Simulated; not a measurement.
# Yb8As8, PBE: a self-consistent calculation at fixed positions

Program: an electronic-structure code (development build), plane waves with its own PAW datasets. The cell is a known structure type with other elements put in, at an estimated volume. It was generated, and needn't be a real material.

## Input

Lengths are in Å, energies in eV and positions fractional. Keys for the starting density, mixing and convergence are left out.

```yaml
crystal:
  lattice:
    - [5.814391, 0.0, 0.0]
    - [0.0, 6.110368, 0.0]
    - [0.0, 0.0, 10.643667]
  atoms:
    - { symbol: Yb, position: [0.09601, 0.1126, 0.41525] }
    - { symbol: Yb, position: [0.40399, 0.8874, 0.91525] }
    - { symbol: Yb, position: [0.59601, 0.3874, 0.58475] }
    - { symbol: Yb, position: [0.90399, 0.6126, 0.08475] }
    - { symbol: As, position: [0.17162, 0.1812, 0.1073] }
    - { symbol: As, position: [0.32838, 0.8188, 0.6073] }
    - { symbol: As, position: [0.67162, 0.3188, 0.8927] }
    - { symbol: As, position: [0.82838, 0.6812, 0.3927] }
    - { symbol: Yb, position: [0.6708, 0.1553, 0.21741] }
    - { symbol: Yb, position: [0.8292, 0.8447, 0.71741] }
    - { symbol: Yb, position: [0.1708, 0.3447, 0.78259] }
    - { symbol: Yb, position: [0.3292, 0.6553, 0.28259] }
    - { symbol: As, position: [0.40909, 0.42643, 0.02999] }
    - { symbol: As, position: [0.09091, 0.57357, 0.52999] }
    - { symbol: As, position: [0.90909, 0.07357, 0.97001] }
    - { symbol: As, position: [0.59091, 0.92643, 0.47001] }
kpoints:
  mp_grid: { grid: [3, 3, 2], shift: [0.0, 0.0, 0.5] }
magnetization:
  spin_polarized: false
scf:
  occupations: { method: fermi_dirac, width: 0.0223 }
  lower_state_search: "off"
hamiltonian:
  pseudopotentials: { kind: paw }
  xc: pbe
basis:
  ecutwfc: 420
```

## Result

- Free energy: -149211.2628 eV per cell, -9325.7039 eV per atom (its zero depends on the PAW datasets)
- Energy extrapolated to zero smearing: -149211.2507 eV per cell
- Valence electrons: 312
- k-points at the start of the run: 4
- Spin: not polarised

Electrons near each atom are the smooth valence density's integral over a sphere (radii in Å: Yb 1.40, As 1.40). The spheres may overlap, only waves up to 11 Å⁻¹ are summed, and the values aren't ionic charges.

| Atom | Electrons |
|---|---|
| Yb 1 | 22.09 |
| Yb 2 | 22.09 |
| Yb 3 | 22.09 |
| Yb 4 | 22.09 |
| As 5 | 14.53 |
| As 6 | 14.53 |
| As 7 | 14.53 |
| As 8 | 14.53 |
| Yb 9 | 22.11 |
| Yb 10 | 22.11 |
| Yb 11 | 22.11 |
| Yb 12 | 22.11 |
| As 13 | 14.61 |
| As 14 | 14.61 |
| As 15 | 14.61 |
| As 16 | 14.61 |

Long-wave Fourier components of the smooth valence density, as its integral over the cell times exp(-iG·r), in electrons:

| h k l | d, Å | Re | Im |
|---|---|---|---|
| 0 0 2 | 5.322 | 23.7 | 0.00 |
| 0 1 1 | 5.299 | 0.00 | -26.9 |
| 0 1 -1 | 5.299 | 0.00 | -26.9 |
| 1 0 1 | 5.103 | 0.00 | -2.91 |
| 1 0 -1 | 5.103 | 0.00 | 2.91 |
| 1 1 0 | 4.212 | 0.00 | 10.2 |
| 1 -1 0 | 4.212 | 0.00 | 10.2 |
| 0 1 2 | 4.013 | 0.00 | 29.7 |
| 0 1 -2 | 4.013 | 0.00 | -29.7 |
| 1 0 2 | 3.926 | 14.3 | 0.00 |
| 1 0 -2 | 3.926 | -14.3 | 0.00 |
| 1 1 1 | 3.917 | -2.86 | -14.0 |
| 1 1 -1 | 3.917 | -2.86 | 14.0 |
| 1 -1 1 | 3.917 | -2.86 | 14.0 |

This state isn't known to be the ground state.
